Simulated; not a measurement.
# CaS2, PBE: a self-consistent calculation at fixed positions

Program: an electronic-structure code (development build), plane waves with its own PAW datasets. The cell is a known structure type with other elements put in, at an estimated volume. It was generated, and needn't be a real material.

## Input

Lengths are in Å, energies in eV and positions fractional. Keys for the starting density, mixing and convergence are left out.

```yaml
crystal:
  lattice:
    - [3.323444, 0.0, 0.0]
    - [-1.661722, 2.878189, 0.0]
    - [0.0, -1.918789, 6.486219]
  atoms:
    - { symbol: Ca, position: [0.0, 0.0, 0.0] }
    - { symbol: S, position: [0.2497, 0.4994, 0.7491] }
    - { symbol: S, position: [0.419, 0.838, 0.257] }
kpoints:
  mp_grid: { grid: [6, 6, 3], shift: [0.0, 0.0, 0.0] }
magnetization:
  spin_polarized: false
scf:
  occupations: { method: cold, width: 0.291 }
  lower_state_search: "off"
hamiltonian:
  pseudopotentials: { kind: paw }
  xc: pbe
basis:
  ecutwfc: 420
```

## Result

- Free energy: -3620.9014 eV per cell, -1206.9671 eV per atom (its zero depends on the PAW datasets)
- Energy extrapolated to zero smearing: -3620.8991 eV per cell
- Valence electrons: 22
- k-points at the start of the run: 34
- Spin: not polarised

Electrons near each atom are the smooth valence density's integral over a sphere (radii in Å: Ca 1.40, S 1.32). The spheres may overlap, only waves up to 11 Å⁻¹ are summed, and the values aren't ionic charges.

| Atom | Electrons |
|---|---|
| Ca 1 | 9.07 |
| S 2 | 5.20 |
| S 3 | 5.17 |

Long-wave Fourier components of the smooth valence density, as its integral over the cell times exp(-iG·r), in electrons:

| h k l | d, Å | Re | Im |
|---|---|---|---|
| 0 0 1 | 6.486 | 8.25 | 0.01 |
| 0 0 2 | 3.243 | 0.19 | 0.22 |
| 0 1 -1 | 2.847 | 3.39 | 3.60 |
| 1 0 0 | 2.847 | 3.39 | -3.60 |
| 1 -1 0 | 2.847 | 3.39 | 3.60 |
| 0 1 0 | 2.760 | 4.21 | 1.99 |
| 1 0 -1 | 2.760 | 4.21 | -1.99 |
| 1 -1 1 | 2.760 | 4.21 | 1.99 |
| 0 1 -2 | 2.477 | 5.66 | -1.39 |
| 1 0 1 | 2.477 | 5.66 | 1.39 |
| 1 -1 -1 | 2.477 | 5.66 | -1.39 |
| 0 1 1 | 2.314 | 5.55 | -2.07 |
| 1 0 -2 | 2.314 | 5.55 | 2.07 |
| 1 -1 2 | 2.314 | 5.55 | -2.07 |

This state isn't known to be the ground state.
